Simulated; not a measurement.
# Pt2Bi2, a composed functional: a self-consistent calculation at fixed positions

Program: an electronic-structure code (development build), plane waves with its own PAW datasets. The cell matches entry 9008911 of the Crystallography Open Database, at 0.986 times its volume per atom.

## Input

Lengths are in Å, energies in eV and positions fractional. Keys for the starting density, mixing and convergence are left out.

```yaml
crystal:
  lattice:
    - [4.29408269, 0.0, 0.0]
    - [-2.14704135, 3.71878508, 0.0]
    - [0.0, 0.0, 5.46338679]
  atoms:
    - { symbol: Pt, position: [0.0, 0.0, 0.0] }
    - { symbol: Pt, position: [0.0, 0.0, 0.5] }
    - { symbol: Bi, position: [0.33333, 0.66667, 0.25] }
    - { symbol: Bi, position: [0.66666, 0.33333, 0.75] }
kpoints:
  mp_grid: { grid: [5, 5, 4], shift: [0.0, 0.0, 0.5] }
magnetization:
  spin_polarized: false
scf:
  occupations: { method: fermi_dirac }
  lower_state_search: "off"
hamiltonian:
  pseudopotentials: { kind: paw }
  xc: { exchange: rpw86, correlation: lyp }
basis:
  ecutwfc: 420
```

## Result

- Free energy: -50106.6237 eV per cell, -12526.6559 eV per atom (its zero depends on the PAW datasets)
- Energy extrapolated to zero smearing: -50106.6000 eV per cell
- Valence electrons: 66
- k-points at the start of the run: 10
- Spin: not polarised

Electrons near each atom are the smooth valence density's integral over a sphere (radii in Å: Pt 1.40, Bi 1.40). The spheres may overlap, only waves up to 11 Å⁻¹ are summed, and the values aren't ionic charges.

| Atom | Electrons |
|---|---|
| Pt 1 | 17.16 |
| Pt 2 | 17.16 |
| Bi 3 | 12.96 |
| Bi 4 | 12.96 |

Long-wave Fourier components of the smooth valence density, as its integral over the cell times exp(-iG·r), in electrons:

| h k l | d, Å | Re | Im |
|---|---|---|---|
| 0 1 0 | 3.719 | 16.1 | 0.00 |
| 1 0 0 | 3.719 | 16.1 | 0.00 |
| 1 -1 0 | 3.719 | 16.1 | 0.00 |
| 0 1 1 | 3.074 | 14.0 | 0.00 |
| 0 1 -1 | 3.074 | -14.0 | 0.00 |
| 1 0 1 | 3.074 | -14.0 | 0.00 |
| 1 0 -1 | 3.074 | 14.0 | 0.00 |
| 1 -1 1 | 3.074 | 14.0 | 0.00 |
| 1 -1 -1 | 3.074 | -14.0 | 0.00 |
| 0 0 2 | 2.732 | 5.79 | 0.00 |
| 0 1 2 | 2.202 | 20.2 | 0.00 |
| 0 1 -2 | 2.202 | 20.2 | 0.00 |
| 1 0 2 | 2.202 | 20.2 | 0.00 |
| 1 0 -2 | 2.202 | 20.2 | 0.00 |

This state isn't known to be the ground state.
